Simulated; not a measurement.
# Hg2Ba2O6, PBE: a self-consistent calculation at fixed positions

Program: an electronic-structure code (development build), plane waves with its own PAW datasets. The cell is a known structure type with other elements put in, then strained and with its atoms displaced. It was generated, and needn't be a real material.

## Input

Lengths are in Å, energies in eV and positions fractional. Keys for the starting density, mixing and convergence are left out.

```yaml
crystal:
  lattice:
    - [-0.018416, 5.923047, 0.063093]
    - [2.983707, -2.926211, 4.168215]
    - [2.950569, 2.907657, -4.140728]
  atoms:
    - { symbol: Hg, position: [0.004354, 0.989723, 0.986534] }
    - { symbol: Hg, position: [0.505728, 0.497363, 0.492649] }
    - { symbol: Ba, position: [0.257817, 0.762256, 0.249654] }
    - { symbol: Ba, position: [0.747477, 0.236433, 0.749947] }
    - { symbol: O, position: [0.242429, 0.233981, 0.288866] }
    - { symbol: O, position: [0.285817, 0.772379, 0.696663] }
    - { symbol: O, position: [0.780524, 0.781182, 0.710654] }
    - { symbol: O, position: [0.707946, 0.231608, 0.293561] }
    - { symbol: O, position: [0.260978, 0.31323, 0.795278] }
    - { symbol: O, position: [0.726577, 0.675738, 0.199708] }
kpoints:
  mp_grid: { grid: [4, 4, 4], shift: [0.0, 0.5, 0.5] }
magnetization:
  spin_polarized: false
scf:
  occupations: { method: fermi_dirac }
  lower_state_search: "off"
hamiltonian:
  pseudopotentials: { kind: paw }
  xc: pbe
basis:
  ecutwfc: 420
```

## Result

- Free energy: -42925.6266 eV per cell, -4292.5627 eV per atom (its zero depends on the PAW datasets)
- Energy extrapolated to zero smearing: -42925.5889 eV per cell
- Valence electrons: 96
- k-points at the start of the run: 32
- Spin: not polarised

Electrons near each atom are the smooth valence density's integral over a sphere (radii in Å: Hg 1.40, Ba 1.40, O 0.95). The spheres may overlap, only waves up to 11 Å⁻¹ are summed, and the values aren't ionic charges.

| Atom | Electrons |
|---|---|
| Hg 1 | 18.70 |
| Hg 2 | 19.24 |
| Ba 3 | 7.40 |
| Ba 4 | 7.40 |
| O 5 | 5.61 |
| O 6 | 5.60 |
| O 7 | 5.62 |
| O 8 | 5.61 |
| O 9 | 5.59 |
| O 10 | 5.61 |

Long-wave Fourier components of the smooth valence density, as its integral over the cell times exp(-iG·r), in electrons:

| h k l | d, Å | Re | Im |
|---|---|---|---|
| 1 0 0 | 4.884 | -2.84 | -0.06 |
| 0 1 0 | 4.856 | -0.47 | 0.52 |
| 0 0 1 | 4.826 | -2.63 | 0.57 |
| 1 -1 1 | 4.787 | -1.69 | 0.19 |
| 1 -1 0 | 4.205 | 29.3 | -2.51 |
| 0 1 -1 | 4.185 | 28.1 | -1.87 |
| 1 0 1 | 4.179 | 29.0 | 2.97 |
| 1 1 0 | 2.986 | 23.4 | 0.66 |
| 1 0 -1 | 2.982 | 23.1 | -3.22 |
| 0 1 1 | 2.967 | 19.9 | 3.19 |
| 2 -1 1 | 2.961 | 22.2 | -0.56 |
| 1 -2 1 | 2.951 | 22.6 | -1.63 |
| 1 -1 2 | 2.928 | 22.3 | 1.85 |
| 1 1 -1 | 2.545 | 1.48 | -0.06 |

This state isn't known to be the ground state.
